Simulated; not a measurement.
# P8Si4, PBE: a self-consistent calculation at fixed positions

Program: an electronic-structure code (development build), plane waves with its own PAW datasets. The cell is strained, with displaced atoms. It was generated, and needn't be a real material.

## Input

Lengths are in Å, energies in eV and positions fractional. Keys for the starting density, mixing and convergence are left out.

```yaml
crystal:
  lattice:
    - [5.77403, -0.083102, -0.052671]
    - [-0.083102, 5.556765, 0.059925]
    - [-0.052671, 0.059925, 5.798031]
  atoms:
    - { symbol: P, position: [0.415649, 0.390434, 0.378775] }
    - { symbol: P, position: [0.120088, 0.589744, 0.902044] }
    - { symbol: P, position: [0.890348, 0.119742, 0.597443] }
    - { symbol: P, position: [0.61036, 0.907686, 0.111503] }
    - { symbol: P, position: [0.609378, 0.613094, 0.60528] }
    - { symbol: P, position: [0.888858, 0.395251, 0.095529] }
    - { symbol: P, position: [0.085909, 0.878291, 0.406256] }
    - { symbol: P, position: [0.396342, 0.124138, 0.893286] }
    - { symbol: Si, position: [0.997654, 0.022989, 0.989373] }
    - { symbol: Si, position: [0.492041, 0.999556, 0.471564] }
    - { symbol: Si, position: [0.487501, 0.460518, 0.006325] }
    - { symbol: Si, position: [0.99465, 0.470984, 0.492517] }
kpoints:
  mp_grid: { grid: [3, 3, 3], shift: [0.0, 0.0, 0.0] }
magnetization:
  spin_polarized: false
scf:
  occupations: { method: fermi_dirac }
  lower_state_search: "off"
hamiltonian:
  pseudopotentials: { kind: paw }
  xc: pbe
basis:
  ecutwfc: 420
```

## Result

- Free energy: -8588.3731 eV per cell, -715.6978 eV per atom (its zero depends on the PAW datasets)
- Energy extrapolated to zero smearing: -8588.3326 eV per cell
- Valence electrons: 56
- k-points at the start of the run: 14
- Spin: not polarised

Electrons near each atom are the smooth valence density's integral over a sphere (radii in Å: P 1.39, Si 1.40). The spheres may overlap, only waves up to 11 Å⁻¹ are summed, and the values aren't ionic charges.

| Atom | Electrons |
|---|---|
| P 1 | 4.99 |
| P 2 | 4.89 |
| P 3 | 5.04 |
| P 4 | 4.84 |
| P 5 | 4.80 |
| P 6 | 5.04 |
| P 7 | 4.79 |
| P 8 | 5.04 |
| Si 9 | 3.56 |
| Si 10 | 3.68 |
| Si 11 | 4.01 |
| Si 12 | 3.74 |

Long-wave Fourier components of the smooth valence density, as its integral over the cell times exp(-iG·r), in electrons:

| h k l | d, Å | Re | Im |
|---|---|---|---|
| 0 0 1 | 5.796 | 0.17 | -0.83 |
| 1 0 0 | 5.771 | -0.29 | 0.67 |
| 0 1 0 | 5.554 | -0.53 | -2.33 |
| 1 0 -1 | 4.127 | -0.77 | -1.53 |
| 1 -1 0 | 4.061 | -0.13 | 0.18 |
| 1 0 1 | 4.054 | 0.12 | -0.11 |
| 0 1 1 | 4.052 | -0.31 | -1.42 |
| 0 1 -1 | 3.969 | -0.69 | -0.94 |
| 1 1 0 | 3.945 | 0.03 | 0.83 |
| 1 -1 -1 | 3.370 | -2.55 | -0.05 |
| 1 -1 1 | 3.284 | -3.05 | 0.43 |
| 1 1 1 | 3.265 | -2.53 | 1.05 |
| 1 1 -1 | 3.257 | -3.76 | 0.80 |
| 0 0 2 | 2.898 | 7.29 | 0.47 |

This state isn't known to be the ground state.
